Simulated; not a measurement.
# Pt2CdSr2BaB2O5Cu, a composed functional: a self-consistent calculation at fixed positions

Program: an electronic-structure code (development build), plane waves with its own PAW datasets. The cell is a stack of two films. It was generated, and needn't be a real material.

## Input

Lengths are in Å, energies in eV and positions fractional. Keys for the starting density, mixing and convergence are left out.

```yaml
crystal:
  lattice:
    - [5.985933, 0.10554, 0.129802]
    - [-1.606784, 6.164936, 0.069272]
    - [0.169002, 0.131905, 7.359468]
  atoms:
    - { symbol: Pt, position: [0.214116, 0.449782, 0.160963] }
    - { symbol: Pt, position: [0.544641, 0.78325, 0.416049] }
    - { symbol: Cd, position: [0.559101, 0.810124, 0.053883] }
    - { symbol: Sr, position: [0.078723, 0.919128, 0.294583] }
    - { symbol: Sr, position: [0.66922, 0.315961, 0.291989] }
    - { symbol: Ba, position: [0.98358, 0.125737, 0.879581] }
    - { symbol: B, position: [0.520532, 0.191028, 0.639184] }
    - { symbol: B, position: [0.124029, 0.682136, 0.836309] }
    - { symbol: O, position: [0.275841, 0.148525, 0.552099] }
    - { symbol: O, position: [0.533999, 0.271405, 0.811133] }
    - { symbol: O, position: [0.921234, 0.698777, 0.753533] }
    - { symbol: O, position: [0.719295, 0.136876, 0.566649] }
    - { symbol: O, position: [0.237038, 0.542603, 0.782579] }
    - { symbol: Cu, position: [0.581603, 0.577314, 0.844018] }
kpoints:
  mp_grid: { grid: [3, 3, 3], shift: [0.0, 0.5, 0.5] }
magnetization:
  spin_polarized: false
scf:
  occupations: { method: fermi_dirac, width: 0.0351 }
  lower_state_search: "off"
hamiltonian:
  pseudopotentials: { kind: paw }
  xc: { exchange: { pbe: 0.48, rpw86: 0.52 }, correlation: pbe }
basis:
  ecutwfc: 420
```

## Result

- Free energy: -56321.8897 eV per cell, -4022.9921 eV per atom (its zero depends on the PAW datasets)
- Energy extrapolated to zero smearing: -56321.8767 eV per cell
- Valence electrons: 141
- k-points at the start of the run: 14
- Spin: not polarised

Electrons near each atom are the smooth valence density's integral over a sphere (radii in Å: Pt 1.40, Cd 1.40, Sr 1.40, Ba 1.40, B 1.15, O 0.95, Cu 1.40). The spheres may overlap, only waves up to 11 Å⁻¹ are summed, and the values aren't ionic charges.

| Atom | Electrons |
|---|---|
| Pt 1 | 16.84 |
| Pt 2 | 16.73 |
| Cd 3 | 19.02 |
| Sr 4 | 8.01 |
| Sr 5 | 8.07 |
| Ba 6 | 7.38 |
| B 7 | 4.60 |
| B 8 | 4.47 |
| O 9 | 5.61 |
| O 10 | 5.83 |
| O 11 | 5.72 |
| O 12 | 5.78 |
| O 13 | 5.83 |
| Cu 14 | 18.89 |

Long-wave Fourier components of the smooth valence density, as its integral over the cell times exp(-iG·r), in electrons:

| h k l | d, Å | Re | Im |
|---|---|---|---|
| 0 0 1 | 7.351 | 15.6 | 0.94 |
| 0 1 0 | 6.190 | -13.0 | 19.1 |
| 1 0 0 | 5.813 | -35.8 | 4.62 |
| 1 -1 0 | 4.847 | 17.5 | 30.0 |
| 0 1 1 | 4.816 | -15.3 | 1.06 |
| 1 0 1 | 4.679 | -13.9 | -3.85 |
| 0 1 -1 | 4.657 | -22.3 | 19.8 |
| 1 0 -1 | 4.449 | 6.50 | -0.06 |
| 1 -1 1 | 4.077 | 29.6 | 27.4 |
| 1 -1 -1 | 4.016 | -7.44 | 5.92 |
| 1 1 0 | 3.812 | -1.81 | -9.36 |
| 0 0 2 | 3.675 | -9.82 | 14.1 |
| 1 1 1 | 3.462 | -3.45 | 6.08 |
| 1 1 -1 | 3.311 | 1.29 | -12.7 |

This state isn't known to be the ground state.
